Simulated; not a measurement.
# Pt4As8, PBE: a self-consistent calculation at fixed positions

Program: an electronic-structure code (development build), plane waves with its own PAW datasets. The cell is a slab in vacuum. It was generated, and needn't be a real material.

## Input

Lengths are in Å, energies in eV and positions fractional. Keys for the starting density, mixing and convergence are left out.

```yaml
crystal:
  lattice:
    - [5.867765, 0.0, 0.0]
    - [-0.050042, 6.026385, 0.0]
    - [0.0, 0.0, 22.98666744]
  atoms:
    - { symbol: Pt, position: [0.016243, 0.070011, 0.56150987] }
    - { symbol: Pt, position: [0.971317, 0.540493, 0.43378637] }
    - { symbol: Pt, position: [0.50548, 0.011335, 0.43617078] }
    - { symbol: Pt, position: [0.531513, 0.593191, 0.56333305] }
    - { symbol: As, position: [0.344168, 0.40911, 0.40599883] }
    - { symbol: As, position: [0.645023, 0.951483, 0.59400118] }
    - { symbol: As, position: [0.134617, 0.662898, 0.53486357] }
    - { symbol: As, position: [0.89058, 0.128887, 0.46305066] }
    - { symbol: As, position: [0.61258, 0.655227, 0.46637096] }
    - { symbol: As, position: [0.386799, 0.155004, 0.54757808] }
    - { symbol: As, position: [0.928523, 0.492123, 0.59242176] }
    - { symbol: As, position: [0.114277, 0.904505, 0.40898365] }
kpoints:
  mp_grid: { grid: [3, 3, 1], shift: [0.0, 0.5, 0.0] }
magnetization:
  spin_polarized: false
scf:
  occupations: { method: fermi_dirac }
hamiltonian:
  pseudopotentials: { kind: paw }
  xc: pbe
basis:
  ecutwfc: 420
efield:
  axis: 3
  dipole_correction: true
```

## Result

- Free energy: -88939.8737 eV per cell, -7411.6561 eV per atom (its zero depends on the PAW datasets)
- Energy extrapolated to zero smearing: -88939.7853 eV per cell
- Valence electrons: 192
- k-points at the start of the run: 5
- Spin: not polarised

Electrons near each atom are the smooth valence density's integral over a sphere (radii in Å: Pt 1.40, As 1.40). The spheres may overlap, only waves up to 11 Å⁻¹ are summed, and the values aren't ionic charges.

| Atom | Electrons |
|---|---|
| Pt 1 | 17.27 |
| Pt 2 | 17.22 |
| Pt 3 | 17.13 |
| Pt 4 | 17.23 |
| As 5 | 13.99 |
| As 6 | 14.42 |
| As 7 | 14.51 |
| As 8 | 14.38 |
| As 9 | 14.56 |
| As 10 | 14.39 |
| As 11 | 14.39 |
| As 12 | 14.29 |

Long-wave Fourier components of the smooth valence density, as its integral over the cell times exp(-iG·r), in electrons:

| h k l | d, Å | Re | Im |
|---|---|---|---|
| 0 0 1 | 22.987 | -173 | 0.64 |
| 0 0 2 | 11.493 | 122 | -1.17 |
| 0 0 3 | 7.662 | -55.5 | 1.54 |
| 0 1 0 | 6.026 | 3.06 | 10.2 |
| 1 0 0 | 5.868 | 5.30 | -0.20 |
| 0 1 1 | 5.829 | -3.61 | -8.85 |
| 0 1 -1 | 5.829 | -2.38 | -9.91 |
| 0 0 4 | 5.747 | -8.36 | -1.72 |
| 1 0 1 | 5.685 | -15.1 | -0.81 |
| 1 0 -1 | 5.685 | 6.04 | 0.58 |
| 0 1 2 | 5.337 | 3.45 | 6.51 |
| 0 1 -2 | 5.337 | 2.01 | 7.84 |
| 1 0 2 | 5.226 | 17.3 | 2.25 |
| 1 0 -2 | 5.226 | -12.5 | -0.37 |

This state isn't known to be the ground state.
